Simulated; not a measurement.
# NiMn3N, PBE: a self-consistent calculation at fixed positions

Program: an electronic-structure code (development build), plane waves with its own PAW datasets. The cell is strained, with displaced atoms. It was generated, and needn't be a real material.

## Input

Lengths are in Å, energies in eV and positions fractional. Keys for the starting density, mixing and convergence are left out.

```yaml
crystal:
  lattice:
    - [3.890441, -0.031719, -0.033116]
    - [-0.031719, 3.86274, -0.017041]
    - [-0.033116, -0.017041, 3.918715]
  atoms:
    - { symbol: Ni, position: [0.005068, 0.012488, 0.003322] }
    - { symbol: Mn, position: [0.003098, 0.502985, 0.494274] }
    - { symbol: Mn, position: [0.502574, 0.004647, 0.507784] }
    - { symbol: Mn, position: [0.500206, 0.497952, 0.998364] }
    - { symbol: "N", position: [0.500727, 0.502723, 0.498849] }
kpoints:
  mp_grid: { grid: [5, 5, 5], shift: [0.0, 0.5, 0.0] }
magnetization:
  spin_polarized: false
scf:
  occupations: { method: fermi_dirac }
  lower_state_search: "off"
hamiltonian:
  pseudopotentials: { kind: paw }
  xc: pbe
basis:
  ecutwfc: 420
```

## Result

- Free energy: -17919.9217 eV per cell, -3583.9843 eV per atom (its zero depends on the PAW datasets)
- Energy extrapolated to zero smearing: -17919.7750 eV per cell
- Valence electrons: 68
- k-points at the start of the run: 63
- Spin: not polarised

Electrons near each atom are the smooth valence density's integral over a sphere (radii in Å: Ni 1.38, Mn 1.40, N 1.02). The spheres may overlap, only waves up to 11 Å⁻¹ are summed, and the values aren't ionic charges.

| Atom | Electrons |
|---|---|
| Ni 1 | 17.48 |
| Mn 2 | 14.91 |
| Mn 3 | 14.94 |
| Mn 4 | 14.88 |
| N 5 | 5.17 |

Long-wave Fourier components of the smooth valence density, as the integral over the cell of the density times exp(-iG·r), in electrons:

| h k l | d, Å | Re | Im |
|---|---|---|---|
| 0 0 1 | 3.918 | -0.63 | -0.07 |
| 1 0 0 | 3.890 | -0.64 | -0.49 |
| 0 1 0 | 3.862 | -0.66 | -1.40 |
| 1 0 -1 | 2.784 | 6.27 | 0.81 |
| 1 -1 0 | 2.764 | 6.22 | 0.39 |
| 0 1 -1 | 2.763 | 6.21 | -1.59 |
| 0 1 1 | 2.738 | 6.18 | -0.61 |
| 1 0 1 | 2.737 | 6.18 | -1.57 |
| 1 1 0 | 2.718 | 6.13 | -0.56 |
| 1 -1 -1 | 2.264 | 34.1 | 0.77 |
| 1 1 -1 | 2.253 | 33.9 | -1.53 |
| 1 -1 1 | 2.252 | 34.0 | 0.21 |
| 1 1 1 | 2.215 | 33.4 | -2.06 |
| 0 0 2 | 1.959 | 34.1 | -0.43 |

This state isn't known to be the ground state. Spin polarisation was switched off, and a magnetic state may lie much lower.
